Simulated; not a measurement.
# IrGa, r2SCAN: a self-consistent calculation at fixed positions

Program: an electronic-structure code (development build), plane waves with its own PAW datasets. The cell matches entry 1523837 of the Crystallography Open Database, at 1.036 times its volume per atom.

## Input

Lengths are in Å, energies in eV and positions fractional. Keys for the starting density, mixing and convergence are left out.

```yaml
crystal:
  lattice:
    - [3.039398, 0.0, 0.0]
    - [0.0, 3.039398, 0.0]
    - [0.0, 0.0, 3.039398]
  atoms:
    - { symbol: Ir, position: [0.5, 0.5, 0.5] }
    - { symbol: Ga, position: [0.0, 0.0, 0.0] }
kpoints:
  mp_grid: { grid: [6, 6, 6], shift: [0.5, 0.5, 0.5] }
magnetization:
  spin_polarized: false
scf:
  occupations: { method: fermi_dirac, width: 0.0188 }
  lower_state_search: "off"
hamiltonian:
  pseudopotentials: { kind: paw }
  xc: r2scan
basis:
  ecutwfc: 500
```

## Result

- Free energy: -15739.8822 eV per cell, -7869.9411 eV per atom (its zero depends on the PAW datasets)
- Energy extrapolated to zero smearing: -15739.8822 eV per cell
- Valence electrons: 30
- k-points at the start of the run: 10
- Spin: not polarised

Electrons near each atom are the smooth valence density's integral over a sphere (radii in Å: Ir 1.40, Ga 1.40). The spheres may overlap, only waves up to 11 Å⁻¹ are summed, and the values aren't ionic charges.

| Atom | Electrons |
|---|---|
| Ir 1 | 16.20 |
| Ga 2 | 12.42 |

Long-wave Fourier components of the smooth valence density, as its integral over the cell times exp(-iG·r), in electrons:

| h k l | d, Å | Re | Im |
|---|---|---|---|
| 0 0 1 | 3.039 | -0.98 | 0.00 |
| 0 1 0 | 3.039 | -0.98 | 0.00 |
| 1 0 0 | 3.039 | -0.98 | 0.00 |
| 0 1 1 | 2.149 | 13.7 | 0.00 |
| 0 1 -1 | 2.149 | 13.7 | 0.00 |
| 1 0 1 | 2.149 | 13.7 | 0.00 |
| 1 0 -1 | 2.149 | 13.7 | 0.00 |
| 1 1 0 | 2.149 | 13.7 | 0.00 |
| 1 -1 0 | 2.149 | 13.7 | 0.00 |
| 1 1 1 | 1.755 | 1.88 | 0.00 |
| 1 1 -1 | 1.755 | 1.88 | 0.00 |
| 1 -1 1 | 1.755 | 1.88 | 0.00 |
| 1 -1 -1 | 1.755 | 1.88 | 0.00 |
| 0 0 2 | 1.520 | 8.43 | 0.00 |

This state isn't known to be the ground state.
